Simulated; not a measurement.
# S8Li6Co, r2SCAN: a self-consistent calculation at fixed positions

Program: an electronic-structure code (development build), plane waves with its own PAW datasets. The cell is a known structure type with other elements put in, at an estimated volume. It was generated, and needn't be a real material.

## Input

Lengths are in Å, energies in eV and positions fractional. Keys for the starting density, mixing and convergence are left out.

```yaml
crystal:
  lattice:
    - [0.0, 4.800163, 4.800163]
    - [4.800163, 0.0, 4.800163]
    - [4.800163, 4.800163, 0.0]
  atoms:
    - { symbol: S, position: [0.757, 0.243, 0.243] }
    - { symbol: S, position: [0.243, 0.757, 0.243] }
    - { symbol: S, position: [0.243, 0.757, 0.757] }
    - { symbol: S, position: [0.757, 0.243, 0.757] }
    - { symbol: S, position: [0.243, 0.243, 0.757] }
    - { symbol: S, position: [0.757, 0.757, 0.243] }
    - { symbol: S, position: [0.25, 0.25, 0.25] }
    - { symbol: S, position: [0.75, 0.75, 0.75] }
    - { symbol: Li, position: [0.5, 0.0, 0.0] }
    - { symbol: Li, position: [0.5, 0.0, 0.5] }
    - { symbol: Li, position: [0.0, 0.5, 0.5] }
    - { symbol: Li, position: [0.0, 0.5, 0.0] }
    - { symbol: Li, position: [0.5, 0.5, 0.0] }
    - { symbol: Li, position: [0.0, 0.0, 0.5] }
    - { symbol: Co, position: [0.0, 0.0, 0.0] }
kpoints:
  mp_grid: { grid: [3, 3, 3], shift: [0.0, 0.0, 0.0] }
magnetization:
  spin_polarized: false
scf:
  occupations: { method: tetrahedron }
  lower_state_search: "off"
hamiltonian:
  pseudopotentials: { kind: paw }
  xc: r2scan
basis:
  ecutwfc: 500
```

## Result

- Free energy: -13616.6188 eV per cell, -907.7746 eV per atom (its zero depends on the PAW datasets)
- Valence electrons: 83
- k-points at the start of the run: 4
- Spin: not polarised

Electrons near each atom are the smooth valence density's integral over a sphere (radii in Å: S 1.32, Li 1.40, Co 1.39). The spheres may overlap, only waves up to 11 Å⁻¹ are summed, and the values aren't ionic charges.

| Atom | Electrons |
|---|---|
| S 1 | 5.22 |
| S 2 | 5.22 |
| S 3 | 5.22 |
| S 4 | 5.22 |
| S 5 | 5.22 |
| S 6 | 5.22 |
| S 7 | 5.17 |
| S 8 | 5.17 |
| Li 9 | 3.25 |
| Li 10 | 3.25 |
| Li 11 | 3.25 |
| Li 12 | 3.25 |
| Li 13 | 3.25 |
| Li 14 | 3.25 |
| Co 15 | 16.87 |

Long-wave Fourier components of the smooth valence density, as its integral over the cell times exp(-iG·r), in electrons:

| h k l | d, Å | Re | Im |
|---|---|---|---|
| 0 0 1 | 5.543 | 16.6 | 0.00 |
| 0 1 0 | 5.543 | 16.6 | 0.00 |
| 1 0 0 | 5.543 | 16.6 | 0.00 |
| 1 1 1 | 5.543 | 16.6 | 0.00 |
| 0 1 1 | 4.800 | 10.1 | 0.00 |
| 1 0 1 | 4.800 | 10.1 | 0.00 |
| 1 1 0 | 4.800 | 10.1 | 0.00 |
| 1 2 1 | 3.394 | 9.22 | 0.00 |
| 2 1 1 | 3.394 | 9.22 | 0.00 |
| 0 1 -1 | 3.394 | 9.22 | 0.00 |
| 1 0 -1 | 3.394 | 9.22 | 0.00 |
| 1 1 2 | 3.394 | 9.22 | 0.00 |
| 1 -1 0 | 3.394 | 9.22 | 0.00 |
| 0 1 2 | 2.895 | 12.1 | 0.00 |

This state isn't known to be the ground state.
